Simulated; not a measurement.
# I6Tl2Pb2, PBE: a self-consistent calculation at fixed positions

Program: an electronic-structure code (development build), plane waves with its own PAW datasets. The cell is a slab in vacuum. It was generated, and needn't be a real material.

## Input

Lengths are in Å, energies in eV and positions fractional. Keys for the starting density, mixing and convergence are left out.

```yaml
crystal:
  lattice:
    - [4.751518, 0.0, 0.0]
    - [-0.054589, 12.137061, 0.0]
    - [0.0, 0.0, 16.774085]
  atoms:
    - { symbol: I, position: [0.431962, 0.223671, 0.336429] }
    - { symbol: I, position: [0.362227, 0.716909, 0.209025] }
    - { symbol: Tl, position: [0.218496, 0.24165, 0.057675] }
    - { symbol: Tl, position: [0.751515, 0.760402, 0.04036] }
    - { symbol: I, position: [0.84452, 0.070184, 0.171475] }
    - { symbol: I, position: [0.838851, 0.572723, 0.421129] }
    - { symbol: I, position: [0.719096, 0.948903, 0.402724] }
    - { symbol: I, position: [0.770724, 0.409396, 0.139127] }
    - { symbol: Pb, position: [0.282276, 0.013566, 0.287327] }
    - { symbol: Pb, position: [0.381948, 0.505166, 0.288526] }
kpoints:
  mp_grid: { grid: [4, 2, 1], shift: [0.0, 0.0, 0.0] }
magnetization:
  spin_polarized: false
scf:
  occupations: { method: fermi_dirac }
  lower_state_search: "off"
hamiltonian:
  pseudopotentials: { kind: paw }
  xc: pbe
basis:
  ecutwfc: 420
```

## Result

- Free energy: -91782.3617 eV per cell, -9178.2362 eV per atom (its zero depends on the PAW datasets)
- Energy extrapolated to zero smearing: -91782.3407 eV per cell
- Valence electrons: 156
- k-points at the start of the run: 6
- Spin: not polarised

Electrons near each atom are the smooth valence density's integral over a sphere (radii in Å: I 1.40, Tl 1.40, Pb 1.40). The spheres may overlap, only waves up to 11 Å⁻¹ are summed, and the values aren't ionic charges.

| Atom | Electrons |
|---|---|
| I 1 | 15.11 |
| I 2 | 15.08 |
| Tl 3 | 11.11 |
| Tl 4 | 11.07 |
| I 5 | 15.11 |
| I 6 | 15.02 |
| I 7 | 15.09 |
| I 8 | 15.07 |
| Pb 9 | 11.96 |
| Pb 10 | 11.81 |

Long-wave Fourier components of the smooth valence density, as the integral over the cell of the density times exp(-iG·r), in electrons:

| h k l | d, Å | Re | Im |
|---|---|---|---|
| 0 0 1 | 16.774 | 3.15 | -110 |
| 0 1 0 | 12.137 | 2.62 | -4.42 |
| 0 1 1 | 9.833 | -9.15 | -10.4 |
| 0 1 -1 | 9.833 | 4.26 | -2.77 |
| 0 0 2 | 8.387 | -21.9 | 3.45 |
| 0 1 2 | 6.900 | -10.1 | 12.4 |
| 0 1 -2 | 6.900 | -0.62 | 0.06 |
| 0 2 0 | 6.069 | 10.5 | -14.0 |
| 0 2 1 | 5.707 | -42.8 | -6.52 |
| 0 2 -1 | 5.707 | -17.8 | 22.4 |
| 0 0 3 | 5.591 | 6.94 | -24.4 |
| 0 1 3 | 5.078 | 2.05 | -4.23 |
| 0 1 -3 | 5.078 | 11.9 | -11.7 |
| 0 2 2 | 4.917 | -7.91 | 29.8 |

This state isn't known to be the ground state.
